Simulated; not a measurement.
# Lu4I5, a composed functional: a self-consistent calculation at fixed positions

Program: an electronic-structure code (development build), plane waves with its own PAW datasets. The cell is a known structure type with other elements put in, at an estimated volume. It was generated, and needn't be a real material.

## Input

Lengths are in Å, energies in eV and positions fractional. Keys for the starting density, mixing and convergence are left out.

```yaml
crystal:
  lattice:
    - [0.0, 3.978316, 0.0]
    - [9.175889, -1.989158, 0.0]
    - [1.899713, 0.0, -8.182915]
  atoms:
    - { symbol: Lu, position: [0.6388, 0.2776, 0.9288] }
    - { symbol: Lu, position: [0.3612, 0.7224, 0.0712] }
    - { symbol: Lu, position: [0.0001, 0.0002, 0.1979] }
    - { symbol: Lu, position: [0.9999, 0.9998, 0.8021] }
    - { symbol: I, position: [0.5, 0.0, 0.5] }
    - { symbol: I, position: [0.1722, 0.3444, 0.1755] }
    - { symbol: I, position: [0.8278, 0.6556, 0.8245] }
    - { symbol: I, position: [0.1678, 0.3356, 0.6553] }
    - { symbol: I, position: [0.8322, 0.6644, 0.3447] }
kpoints:
  mp_grid: { grid: [3, 1, 2], shift: [0, 0, 0] }
magnetization:
  spin_polarized: false
scf:
  occupations: { method: methfessel_paxton, width: 0.0142 }
hamiltonian:
  pseudopotentials: { kind: paw }
  xc:
    exchange: pbe
    correlation: pbe
    exx: [{ coeff: 0.304, omega: 0.552 }, { coeff: 0.071 }]
basis:
  ecutwfc: 420
```

## Result

The hybrid ran on the mesh above. Its free energy and density were then corrected to a 5×2×3 mesh, by adding the change that a PBE run showed between the two meshes.

- Free energy: -96524.9607 eV per cell, -10724.9956 eV per atom (its zero depends on the PAW datasets)
- Valence electrons: 185
- k-points at the start of the run: 4
- Spin: not polarised

Electrons near each atom are the smooth valence density's integral over a sphere (radii in Å: Lu 1.40, I 1.40). The spheres may overlap, only waves up to 11 Å⁻¹ are summed, and the values aren't ionic charges.

| Atom | Electrons |
|---|---|
| Lu 1 | 22.80 |
| Lu 2 | 22.80 |
| Lu 3 | 22.76 |
| Lu 4 | 22.76 |
| I 5 | 15.16 |
| I 6 | 15.17 |
| I 7 | 15.17 |
| I 8 | 15.19 |
| I 9 | 15.19 |

Long-wave Fourier components of the smooth valence density, as its integral over the cell times exp(-iG·r), in electrons:

| h k l | d, Å | Re | Im |
|---|---|---|---|
| 0 1 0 | 8.938 | 21.1 | 0.00 |
| 0 0 1 | 8.183 | 38.2 | 0.00 |
| 0 1 1 | 6.857 | 12.3 | 0.00 |
| 0 1 -1 | 5.453 | -23.4 | 0.00 |
| 0 2 0 | 4.469 | -6.74 | 0.00 |
| 0 2 1 | 4.359 | -35.2 | 0.00 |
| 0 0 2 | 4.091 | -17.8 | 0.00 |
| 0 1 2 | 4.086 | -16.0 | 0.00 |
| 1 0 0 | 3.883 | 25.2 | 0.00 |
| 1 -1 0 | 3.883 | 25.2 | 0.00 |
| 0 2 -1 | 3.595 | -25.8 | 0.00 |
| 1 0 1 | 3.577 | -13.4 | 0.00 |
| 1 -1 -1 | 3.577 | -13.3 | 0.00 |
| 1 0 -1 | 3.443 | 14.1 | 0.00 |

This state isn't known to be the ground state.
